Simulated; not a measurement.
# V4As4Rh4, r2SCAN with spin-orbit coupling: a self-consistent calculation at fixed positions

Program: an electronic-structure code (development build), plane waves with its own PAW datasets. The cell is a known structure type with other elements put in, at an estimated volume. It was generated, and needn't be a real material.

## Input

Lengths are in Å, energies in eV and positions fractional. Keys for the starting density, mixing and convergence are left out.

```yaml
crystal:
  lattice:
    - [6.799446, 0.0, 0.0]
    - [0.0, 3.887499, 0.0]
    - [0.0, 0.0, 6.646224]
  atoms:
    - { symbol: V, position: [0.9982, 0.25, 0.7278] }
    - { symbol: V, position: [0.5018, 0.75, 0.2278] }
    - { symbol: V, position: [0.4982, 0.25, 0.7722] }
    - { symbol: V, position: [0.0018, 0.75, 0.2722] }
    - { symbol: As, position: [0.2361, 0.25, 0.0875] }
    - { symbol: As, position: [0.2639, 0.75, 0.5875] }
    - { symbol: As, position: [0.7361, 0.25, 0.4125] }
    - { symbol: As, position: [0.7639, 0.75, 0.9125] }
    - { symbol: Rh, position: [0.2788, 0.25, 0.4242] }
    - { symbol: Rh, position: [0.2212, 0.75, 0.9242] }
    - { symbol: Rh, position: [0.7788, 0.25, 0.0758] }
    - { symbol: Rh, position: [0.7212, 0.75, 0.5758] }
kpoints:
  mp_grid: { grid: [3, 5, 3], shift: [0.0, 0.0, 0.5] }
magnetization:
  noncollinear: true
  spin_orbit: true
scf:
  occupations: { method: fermi_dirac }
hamiltonian:
  pseudopotentials: { kind: paw_fr }
  xc: r2scan
basis:
  ecutwfc: 500
```

## Result

- Free energy: -56745.0733 eV per cell, -4728.7561 eV per atom (its zero depends on the PAW datasets)
- Energy extrapolated to zero smearing: -56744.8578 eV per cell
- Valence electrons: 180
- k-points at the start of the run: 12
- Spin: spinor wavefunctions, with every site's spin moment under 0.01 μB

Electrons near each atom are the smooth valence density's integral over a sphere (radii in Å: V 1.40, As 1.40, Rh 1.40). The spheres may overlap, only waves up to 11 Å⁻¹ are summed, and the values aren't ionic charges.

| Atom | Electrons |
|---|---|
| V 1 | 11.99 |
| V 2 | 11.99 |
| V 3 | 11.99 |
| V 4 | 11.99 |
| As 5 | 14.98 |
| As 6 | 14.98 |
| As 7 | 14.98 |
| As 8 | 14.98 |
| Rh 9 | 16.98 |
| Rh 10 | 16.98 |
| Rh 11 | 16.98 |
| Rh 12 | 16.98 |

Long-wave Fourier components of the smooth valence density, as its integral over the cell times exp(-iG·r), in electrons:

| h k l | d, Å | Re | Im |
|---|---|---|---|
| 1 0 1 | 4.753 | 6.76 | 0.00 |
| 1 0 -1 | 4.753 | 6.76 | 0.00 |
| 2 0 0 | 3.400 | -50.7 | 0.00 |
| 0 1 1 | 3.356 | -8.61 | 0.00 |
| 0 1 -1 | 3.356 | 8.61 | 0.00 |
| 0 0 2 | 3.323 | 12.4 | 0.00 |
| 2 0 1 | 3.027 | 2.58 | 0.00 |
| 2 0 -1 | 3.027 | -2.58 | 0.00 |
| 1 1 1 | 3.009 | 3.51 | 0.00 |
| 1 1 -1 | 3.009 | 3.51 | 0.00 |
| 1 -1 1 | 3.009 | -3.51 | 0.00 |
| 1 -1 -1 | 3.009 | -3.51 | 0.00 |
| 1 0 2 | 2.986 | -1.10 | 0.00 |
| 1 0 -2 | 2.986 | 1.10 | 0.00 |

A later search on this cell and these settings reached a state 132 meV per atom lower, so the state above isn't the ground state.
